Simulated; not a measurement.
# Zr2Zn4, r2SCAN: a self-consistent calculation at fixed positions

Program: an electronic-structure code (development build), plane waves with its own PAW datasets. The cell is a known structure type with other elements put in, at an estimated volume, with no exact symmetry. It was generated, and needn't be a real material.

## Input

Lengths are in Å, energies in eV and positions fractional. Keys for the starting density, mixing and convergence are left out.

```yaml
crystal:
  lattice:
    - [-0.06798835, 3.69580342, 3.61834225]
    - [3.74176973, -0.04855637, 3.59891128]
    - [3.68656123, 3.62116494, 0.00665113]
  atoms:
    - { symbol: Zr, position: [0.055557, 0.001597, 0.980362] }
    - { symbol: Zr, position: [0.314164, 0.132483, 0.244058] }
    - { symbol: Zn, position: [0.590802, 0.594602, 0.688564] }
    - { symbol: Zn, position: [0.185155, 0.609642, 0.565076] }
    - { symbol: Zn, position: [0.597486, 0.588286, 0.221576] }
    - { symbol: Zn, position: [0.617762, 0.145916, 0.640219] }
kpoints:
  mp_grid: { grid: [4, 4, 4], shift: [0.5, 0.5, 0.0] }
magnetization:
  spin_polarized: false
scf:
  occupations: { method: gaussian, width: 0.0707 }
  lower_state_search: "off"
hamiltonian:
  pseudopotentials: { kind: paw }
  xc: r2scan
basis:
  ecutwfc: 500
```

## Result

- Free energy: -21691.2997 eV per cell, -3615.2166 eV per atom (its zero depends on the PAW datasets)
- Energy extrapolated to zero smearing: -21691.2938 eV per cell
- Valence electrons: 72
- k-points at the start of the run: 32
- Spin: not polarised

Electrons near each atom are the smooth valence density's integral over a sphere (radii in Å: Zr 1.40, Zn 1.40). The spheres may overlap, only waves up to 11 Å⁻¹ are summed, and the values aren't ionic charges.

| Atom | Electrons |
|---|---|
| Zr 1 | 10.03 |
| Zr 2 | 10.23 |
| Zn 3 | 11.58 |
| Zn 4 | 11.97 |
| Zn 5 | 12.03 |
| Zn 6 | 11.71 |

Long-wave Fourier components of the smooth valence density, as the integral over the cell of the density times exp(-iG·r), in electrons:

| h k l | d, Å | Re | Im |
|---|---|---|---|
| 1 0 0 | 4.307 | -15.5 | -1.79 |
| 0 1 0 | 4.276 | -4.47 | 3.07 |
| 1 1 1 | 4.205 | -10.8 | -5.97 |
| 0 0 1 | 4.194 | -8.95 | 3.86 |
| 0 1 1 | 3.747 | 10.0 | -4.07 |
| 1 0 1 | 3.681 | 1.99 | 0.31 |
| 1 1 0 | 3.605 | 10.7 | -3.83 |
| 1 -1 0 | 2.670 | 7.71 | -4.40 |
| 1 0 -1 | 2.602 | 11.6 | 1.12 |
| 1 2 1 | 2.594 | 7.15 | 5.65 |
| 2 1 1 | 2.585 | 9.20 | -3.63 |
| 1 1 2 | 2.583 | 11.0 | 11.4 |
| 0 1 -1 | 2.567 | 9.30 | -0.88 |
| 1 -1 -1 | 2.272 | 16.8 | 5.66 |

This state isn't known to be the ground state.
